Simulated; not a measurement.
# Cd3Nb, a composed functional: a self-consistent calculation at fixed positions

Program: an electronic-structure code (development build), plane waves with its own PAW datasets. The cell is strained, with displaced atoms. It was generated, and needn't be a real material.

## Input

Lengths are in Å, energies in eV and positions fractional. Keys for the starting density, mixing and convergence are left out.

```yaml
crystal:
  lattice:
    - [4.284429, -0.009515, 0.053593]
    - [-0.009515, 4.250418, 0.001231]
    - [0.053593, 0.001231, 4.313325]
  atoms:
    - { symbol: Cd, position: [0.006365, 0.55056, 0.476452], spin: 0.0 }
    - { symbol: Cd, position: [0.477507, 0.017449, 0.47514], spin: 0.0 }
    - { symbol: Cd, position: [0.482714, 0.532442, 0.980677], spin: 0.0 }
    - { symbol: Nb, position: [0.987274, 0.000255, 0.948228], spin: 1.0 }
kpoints:
  mp_grid: { grid: [3, 3, 3], shift: [0, 0, 0] }
magnetization:
  spin_polarized: true
scf:
  occupations: { method: fermi_dirac }
hamiltonian:
  pseudopotentials: { kind: paw }
  xc:
    exchange: pbe
    correlation: pbe
    exx: { coeff: 0.29, omega: 0.317 }
basis:
  ecutwfc: 420
```

## Result

The hybrid ran on the mesh above. Its free energy and density were then corrected to a 4×4×4 mesh, by adding the change that a PBE run showed between the two meshes.

- Free energy: -29329.8951 eV per cell, -7332.4738 eV per atom (its zero depends on the PAW datasets)
- Valence electrons: 73
- k-points at the start of the run: 14
- Spin: collinear
- Total spin moment of the cell: about 0.4 μB

Electrons near each atom are the smooth valence density's integral over a sphere (radii in Å: Cd 1.40, Nb 1.40). The spheres may overlap, only waves up to 11 Å⁻¹ are summed, and the values aren't ionic charges. The spin moments are the program's own, from other spheres that don't overlap.

| Atom | Electrons | Spin moment, μB |
|---|---|---|
| Cd 1 | 18.92 | 0.00 |
| Cd 2 | 18.90 | 0.00 |
| Cd 3 | 18.91 | -0.01 |
| Nb 4 | 11.10 | 0.33 |

Long-wave Fourier components of the smooth valence density, as its integral over the cell times exp(-iG·r), in electrons:

| h k l | d, Å | Re | Im |
|---|---|---|---|
| 0 0 1 | 4.312 | -7.21 | 0.02 |
| 1 0 0 | 4.283 | -6.78 | -3.95 |
| 0 1 0 | 4.250 | -5.95 | 6.56 |
| 1 0 1 | 3.078 | -7.60 | 2.13 |
| 0 1 1 | 3.028 | -7.37 | 0.36 |
| 0 1 -1 | 3.026 | -7.48 | -0.34 |
| 1 -1 0 | 3.024 | -6.60 | -2.40 |
| 1 1 0 | 3.010 | -6.08 | 3.56 |
| 1 0 -1 | 3.002 | -6.84 | 0.86 |
| 1 -1 1 | 2.496 | 36.7 | 16.4 |
| 1 1 1 | 2.490 | 39.3 | 2.12 |
| 1 -1 -1 | 2.456 | 39.1 | 3.51 |
| 1 1 -1 | 2.448 | 37.5 | -10.7 |
| 0 0 2 | 2.156 | 32.3 | 11.0 |

This state isn't known to be the ground state.
